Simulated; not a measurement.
# CeGa2Ni2, r2SCAN: a self-consistent calculation at fixed positions

Program: an electronic-structure code (development build), plane waves with its own PAW datasets. The cell is a known structure type with other elements put in, then strained and with its atoms displaced. It was generated, and needn't be a real material.

## Input

Lengths are in Å, energies in eV and positions fractional. Keys for the starting density, mixing and convergence are left out.

```yaml
crystal:
  lattice:
    - [0.065084, 4.242581, -0.071655]
    - [4.131768, 0.065084, -0.083723]
    - [2.194115, 2.235729, -4.700233]
  atoms:
    - { symbol: Ce, position: [0.973544, 0.980825, 0.992147] }
    - { symbol: Ga, position: [0.379339, 0.386569, 0.232818] }
    - { symbol: Ga, position: [0.616483, 0.615378, 0.741735] }
    - { symbol: Ni, position: [0.755337, 0.318889, 0.485718] }
    - { symbol: Ni, position: [0.284264, 0.697037, 0.478834] }
kpoints:
  mp_grid: { grid: [5, 5, 4], shift: [0.5, 0.5, 0.5] }
magnetization:
  spin_polarized: false
scf:
  occupations: { method: fermi_dirac }
  lower_state_search: standard
hamiltonian:
  pseudopotentials: { kind: paw }
  xc: r2scan
basis:
  ecutwfc: 500
```

## Result

- Free energy: -25862.6453 eV per cell, -5172.5291 eV per atom (its zero depends on the PAW datasets)
- Energy extrapolated to zero smearing: -25862.5385 eV per cell
- Valence electrons: 74
- k-points at the start of the run: 50
- Spin: not polarised

Electrons near each atom are the smooth valence density's integral over a sphere (radii in Å: Ce 1.40, Ga 1.40, Ni 1.38). The spheres may overlap, only waves up to 11 Å⁻¹ are summed, and the values aren't ionic charges.

| Atom | Electrons |
|---|---|
| Ce 1 | 9.33 |
| Ga 2 | 12.65 |
| Ga 3 | 12.64 |
| Ni 4 | 17.95 |
| Ni 5 | 17.95 |

Long-wave Fourier components of the smooth valence density, as the integral over the cell of the density times exp(-iG·r), in electrons:

| h k l | d, Å | Re | Im |
|---|---|---|---|
| 0 0 1 | 4.618 | -23.3 | -3.11 |
| 1 0 1 | 3.903 | -5.89 | 0.04 |
| 0 1 1 | 3.826 | 4.30 | 0.79 |
| 1 0 0 | 3.804 | -11.5 | 1.21 |
| 0 1 0 | 3.713 | -20.3 | 1.41 |
| 1 1 1 | 3.003 | -3.60 | 4.73 |
| 1 -1 0 | 2.914 | -1.72 | 2.33 |
| 1 1 2 | 2.581 | 26.0 | 2.23 |
| 1 0 2 | 2.532 | 13.1 | 2.69 |
| 0 1 2 | 2.517 | 4.49 | 0.71 |
| 1 -1 -1 | 2.470 | 24.1 | -4.00 |
| 1 -1 1 | 2.458 | 25.7 | 1.17 |
| 1 1 0 | 2.458 | 27.5 | -3.25 |
| 1 0 -1 | 2.452 | 16.1 | -0.99 |

This state isn't known to be the ground state. Spin polarisation was switched off, and a magnetic state may lie much lower.
